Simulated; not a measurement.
# SrCd2Sb2, a composed functional: a self-consistent calculation at fixed positions

Program: an electronic-structure code (development build), plane waves with its own PAW datasets. The cell is strained, with displaced atoms. It was generated, and needn't be a real material.

## Input

Lengths are in Å, energies in eV and positions fractional. Keys for the starting density, mixing and convergence are left out.

```yaml
crystal:
  lattice:
    - [2.433796, 4.133545, -0.023125]
    - [-2.458587, 4.147858, 0.058858]
    - [-0.13618, 0.03427, 8.059563]
  atoms:
    - { symbol: Sr, position: [0.97591, 0.033593, 0.975446] }
    - { symbol: Cd, position: [0.407224, 0.298529, 0.598263] }
    - { symbol: Cd, position: [0.488592, 0.808452, 0.408132] }
    - { symbol: Sb, position: [0.373113, 0.370874, 0.28422] }
    - { symbol: Sb, position: [0.655436, 0.643181, 0.748418] }
kpoints:
  mp_grid: { grid: [4, 4, 3], shift: [0.5, 0.0, 0.0] }
magnetization:
  spin_polarized: false
scf:
  occupations: { method: fermi_dirac }
  lower_state_search: "off"
hamiltonian:
  pseudopotentials: { kind: paw }
  xc: { exchange: rpw86, correlation: vwn5 }
basis:
  ecutwfc: 420
```

## Result

- Free energy: -33526.8197 eV per cell, -6705.3639 eV per atom (its zero depends on the PAW datasets)
- Energy extrapolated to zero smearing: -33526.8121 eV per cell
- Valence electrons: 80
- k-points at the start of the run: 24
- Spin: not polarised

Electrons near each atom are the smooth valence density's integral over a sphere (radii in Å: Sr 1.40, Cd 1.40, Sb 1.40). The spheres may overlap, only waves up to 11 Å⁻¹ are summed, and the values aren't ionic charges.

| Atom | Electrons |
|---|---|
| Sr 1 | 7.99 |
| Cd 2 | 18.90 |
| Cd 3 | 18.90 |
| Sb 4 | 13.37 |
| Sb 5 | 13.30 |

Long-wave Fourier components of the smooth valence density, as its integral over the cell times exp(-iG·r), in electrons:

| h k l | d, Å | Re | Im |
|---|---|---|---|
| 0 0 1 | 8.056 | -25.5 | 2.26 |
| 0 1 0 | 4.221 | -7.78 | -1.01 |
| 1 0 0 | 4.200 | -37.3 | -7.68 |
| 1 1 0 | 4.141 | -6.61 | 0.21 |
| 0 0 2 | 4.028 | -3.76 | 5.81 |
| 0 1 1 | 3.791 | 6.96 | -3.94 |
| 1 0 -1 | 3.763 | 42.4 | 7.12 |
| 1 1 1 | 3.695 | 16.8 | -4.10 |
| 0 1 -1 | 3.689 | 5.52 | 4.54 |
| 1 0 1 | 3.688 | 18.3 | 13.1 |
| 1 1 -1 | 3.670 | 8.88 | -0.33 |
| 0 1 2 | 2.964 | -4.48 | 5.98 |
| 1 0 -2 | 2.944 | 9.17 | -0.99 |
| 1 1 2 | 2.899 | 24.2 | 0.41 |

This state isn't known to be the ground state.
